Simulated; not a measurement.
# Pd2SmCr3, r2SCAN +U: a self-consistent calculation at fixed positions

Program: an electronic-structure code (development build), plane waves with its own PAW datasets. The cell is a known structure type with other elements put in, at an estimated volume. It was generated, and needn't be a real material.

## Input

Lengths are in Å, energies in eV and positions fractional. Keys for the starting density, mixing and convergence are left out.

```yaml
crystal:
  lattice:
    - [2.69491016, 4.66771998, 0.0]
    - [-2.69491016, 4.66771998, 0.0]
    - [0.0, 0.0, 4.18164984]
  atoms:
    - { symbol: Pd, position: [0.3333, 0.3334, 0.0], spin: 1.0 }
    - { symbol: Pd, position: [0.6666, 0.6667, 0.0], spin: 1.0 }
    - { symbol: Sm, position: [0.0, 0.0, 0.0], spin: 5.0 }
    - { symbol: Cr, position: [0.5, 0.5, 0.5], spin: 3.0 }
    - { symbol: Cr, position: [0.5, 0.0, 0.5], spin: 3.0 }
    - { symbol: Cr, position: [0.0, 0.5, 0.5], spin: 3.0 }
kpoints:
  mp_grid: { grid: [4, 4, 4], shift: [0.0, 0.0, 0.0] }
magnetization:
  spin_polarized: true
scf:
  occupations: { method: fermi_dirac, width: 0.0286 }
hamiltonian:
  pseudopotentials: { kind: paw }
  xc: r2scan
  hubbard:
    projectors: all-electron-ortho-atomic
    sites:
      - { species: Cr, l: d, u_eff: 4.99 }
      - { species: Sm, l: f, u_eff: 5.92 }
basis:
  ecutwfc: 500
```

## Result

- Free energy: -32372.7097 eV per cell, -5395.4516 eV per atom (its zero depends on the PAW datasets)
- Energy extrapolated to zero smearing: -32372.7069 eV per cell
- Valence electrons: 94
- k-points at the start of the run: 36 (the crystal's symmetry wasn't imposed)
- Spin: collinear
- Total spin moment of the cell: about 1.1 μB

Electrons near each atom are the smooth valence density's integral over a sphere (radii in Å: Pd 1.40, Sm 1.40, Cr 1.40). The spheres may overlap, only waves up to 11 Å⁻¹ are summed, and the values aren't ionic charges. The spin moments are the program's own, from other spheres that don't overlap.

| Atom | Electrons | Spin moment, μB |
|---|---|---|
| Pd 1 | 17.59 | -0.08 |
| Pd 2 | 17.59 | -0.08 |
| Sm 3 | 13.88 | 5.89 |
| Cr 4 | 13.41 | -3.99 |
| Cr 5 | 13.40 | 3.92 |
| Cr 6 | 13.41 | -3.99 |

Long-wave Fourier components of the smooth valence density, as its integral over the cell times exp(-iG·r), in electrons:

| h k l | d, Å | Re | Im |
|---|---|---|---|
| 0 1 0 | 4.668 | -14.6 | 0.00 |
| 1 0 0 | 4.668 | -14.6 | 0.00 |
| 1 1 0 | 4.668 | -14.6 | 0.00 |
| 0 0 1 | 4.182 | 6.41 | 0.00 |
| 0 1 1 | 3.115 | 6.85 | 0.00 |
| 0 1 -1 | 3.115 | 6.85 | 0.00 |
| 1 0 1 | 3.115 | 6.86 | 0.00 |
| 1 0 -1 | 3.115 | 6.85 | 0.00 |
| 1 1 1 | 3.115 | 6.86 | 0.00 |
| 1 1 -1 | 3.115 | 6.86 | 0.00 |
| 1 -1 0 | 2.695 | 20.5 | 0.01 |
| 1 2 0 | 2.695 | 20.5 | -0.01 |
| 2 1 0 | 2.695 | 20.4 | 0.01 |
| 0 2 0 | 2.334 | 21.0 | 0.01 |

This state isn't known to be the ground state. An open f shell has many self-consistent states, and a run often ends in a higher one.
